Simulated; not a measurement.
# Mg2PbSiS4, Hartree-Fock: a self-consistent calculation at fixed positions

Program: an electronic-structure code (development build), plane waves with its own PAW datasets. The cell is a known structure type with other elements put in, at an estimated volume. It was generated, and needn't be a real material.

## Input

Lengths are in Å, energies in eV and positions fractional. Keys for the starting density, mixing and convergence are left out.

```yaml
crystal:
  lattice:
    - [-3.264637, 3.264637, 3.907025]
    - [3.264637, -3.264637, 3.907025]
    - [3.264637, 3.264637, -3.907025]
  atoms:
    - { symbol: Mg, position: [0.75, 0.25, 0.5] }
    - { symbol: Mg, position: [0.25, 0.75, 0.5] }
    - { symbol: Pb, position: [0.5, 0.5, 0.0] }
    - { symbol: Si, position: [0.0, 0.0, 0.0] }
    - { symbol: S, position: [0.34781, 0.34781, 0.38182] }
    - { symbol: S, position: [0.65219, 0.03401, 0.0] }
    - { symbol: S, position: [0.96599, 0.96599, 0.61818] }
    - { symbol: S, position: [0.03401, 0.65219, 0.0] }
kpoints:
  mp_grid: { grid: [2, 2, 3], shift: [0, 0, 0] }
magnetization:
  spin_polarized: false
scf:
  occupations: { method: gaussian, width: 0.0251 }
hamiltonian:
  pseudopotentials: { kind: paw }
  xc: hf
basis:
  ecutwfc: 420
```

## Result

The hybrid ran on the mesh above. Its free energy and density were then corrected to a 4×4×4 mesh, by adding the change that a PBE run showed between the two meshes.

- Free energy: -19777.9974 eV per cell, -2472.2497 eV per atom (its zero depends on the PAW datasets)
- Valence electrons: 62
- k-points at the start of the run: 6
- Spin: not polarised

Electrons near each atom are the smooth valence density's integral over a sphere (radii in Å: Mg 1.40, Pb 1.40, Si 1.40, S 1.32). The spheres may overlap, only waves up to 11 Å⁻¹ are summed, and the values aren't ionic charges.

| Atom | Electrons |
|---|---|
| Mg 1 | 8.97 |
| Mg 2 | 8.97 |
| Pb 3 | 11.87 |
| Si 4 | 3.97 |
| S 5 | 5.57 |
| S 6 | 5.56 |
| S 7 | 5.56 |
| S 8 | 5.56 |

Long-wave Fourier components of the smooth valence density, as its integral over the cell times exp(-iG·r), in electrons:

| h k l | d, Å | Re | Im |
|---|---|---|---|
| 0 1 0 | 5.010 | -4.88 | 0.02 |
| 0 1 -1 | 5.010 | -4.88 | -0.01 |
| 1 0 0 | 5.010 | -4.88 | 0.02 |
| 1 0 -1 | 5.010 | -4.88 | -0.01 |
| 1 -1 0 | 4.617 | -1.63 | 0.00 |
| 0 0 1 | 4.617 | -1.59 | -0.02 |
| 1 1 -1 | 3.907 | -10.4 | 0.00 |
| 1 -1 -1 | 3.265 | 14.8 | -0.01 |
| 1 -1 1 | 3.265 | 14.8 | 0.01 |
| 0 2 -1 | 2.982 | 21.9 | -8.53 |
| 1 1 0 | 2.982 | 21.9 | 8.49 |
| 1 1 -2 | 2.982 | 22.0 | 8.58 |
| 2 0 -1 | 2.982 | 21.9 | -8.53 |
| 0 1 1 | 2.735 | -7.35 | 4.86 |

This state isn't known to be the ground state.
